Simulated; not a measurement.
# InO6RuBa2, a composed functional: a self-consistent calculation at fixed positions

Program: an electronic-structure code (development build), plane waves with its own PAW datasets. The cell is disordered. It was generated, and needn't be a real material.

## Input

Lengths are in Å, energies in eV and positions fractional. Keys for the starting density, mixing and convergence are left out.

```yaml
crystal:
  lattice:
    - [5.983707, -0.944433, 0.508588]
    - [0.405478, 4.670643, -0.070864]
    - [0.293719, -0.695963, 5.704058]
  atoms:
    - { symbol: In, position: [0.805867, 0.678329, 0.348261] }
    - { symbol: O, position: [0.210474, 0.691872, 0.16996] }
    - { symbol: O, position: [0.995545, 0.567101, 0.801135] }
    - { symbol: O, position: [0.156918, 0.888082, 0.773587] }
    - { symbol: O, position: [0.707293, 0.241764, 0.453197] }
    - { symbol: O, position: [0.317092, 0.135473, 0.94152] }
    - { symbol: O, position: [0.345029, 0.779986, 0.519318] }
    - { symbol: Ru, position: [0.524689, 0.547354, 0.741939] }
    - { symbol: Ba, position: [0.769268, 0.110097, 0.979157] }
    - { symbol: Ba, position: [0.154923, 0.22971, 0.406816] }
kpoints:
  mp_grid: { grid: [3, 4, 3], shift: [0.0, 0.0, 0.0] }
magnetization:
  spin_polarized: false
scf:
  occupations: { method: fermi_dirac }
  lower_state_search: "off"
hamiltonian:
  pseudopotentials: { kind: paw }
  xc: { exchange: { pbe: 0.48, rpbe: 0.52 }, correlation: lda }
basis:
  ecutwfc: 420
```

## Result

- Free energy: -27072.5017 eV per cell, -2707.2502 eV per atom (its zero depends on the PAW datasets)
- Energy extrapolated to zero smearing: -27072.3789 eV per cell
- Valence electrons: 85
- k-points at the start of the run: 19
- Spin: not polarised

Electrons near each atom are the smooth valence density's integral over a sphere (radii in Å: In 1.40, O 0.95, Ru 1.40, Ba 1.40). The spheres may overlap, only waves up to 11 Å⁻¹ are summed, and the values aren't ionic charges.

| Atom | Electrons |
|---|---|
| In 1 | 11.48 |
| O 2 | 5.43 |
| O 3 | 5.47 |
| O 4 | 5.39 |
| O 5 | 5.60 |
| O 6 | 5.45 |
| O 7 | 5.43 |
| Ru 8 | 14.73 |
| Ba 9 | 7.46 |
| Ba 10 | 7.49 |

Long-wave Fourier components of the smooth valence density, as its integral over the cell times exp(-iG·r), in electrons:

| h k l | d, Å | Re | Im |
|---|---|---|---|
| 1 0 0 | 6.000 | -1.81 | -0.64 |
| 0 0 1 | 5.644 | -6.25 | 8.63 |
| 0 1 0 | 4.642 | -9.11 | 9.17 |
| 1 0 1 | 4.444 | 6.98 | -14.7 |
| 1 0 -1 | 3.844 | -3.32 | 5.23 |
| 0 1 -1 | 3.821 | 6.80 | 1.67 |
| 1 -1 0 | 3.768 | 1.74 | -8.48 |
| 1 1 0 | 3.583 | 8.42 | -5.48 |
| 1 -1 1 | 3.450 | -0.22 | 3.97 |
| 0 1 1 | 3.388 | 5.00 | -8.85 |
| 1 1 -1 | 3.036 | -6.77 | -3.87 |
| 1 1 1 | 3.014 | 3.59 | 18.1 |
| 2 0 0 | 3.000 | -10.9 | -1.32 |
| 1 -1 -1 | 2.891 | -3.30 | -5.51 |

This state isn't known to be the ground state.
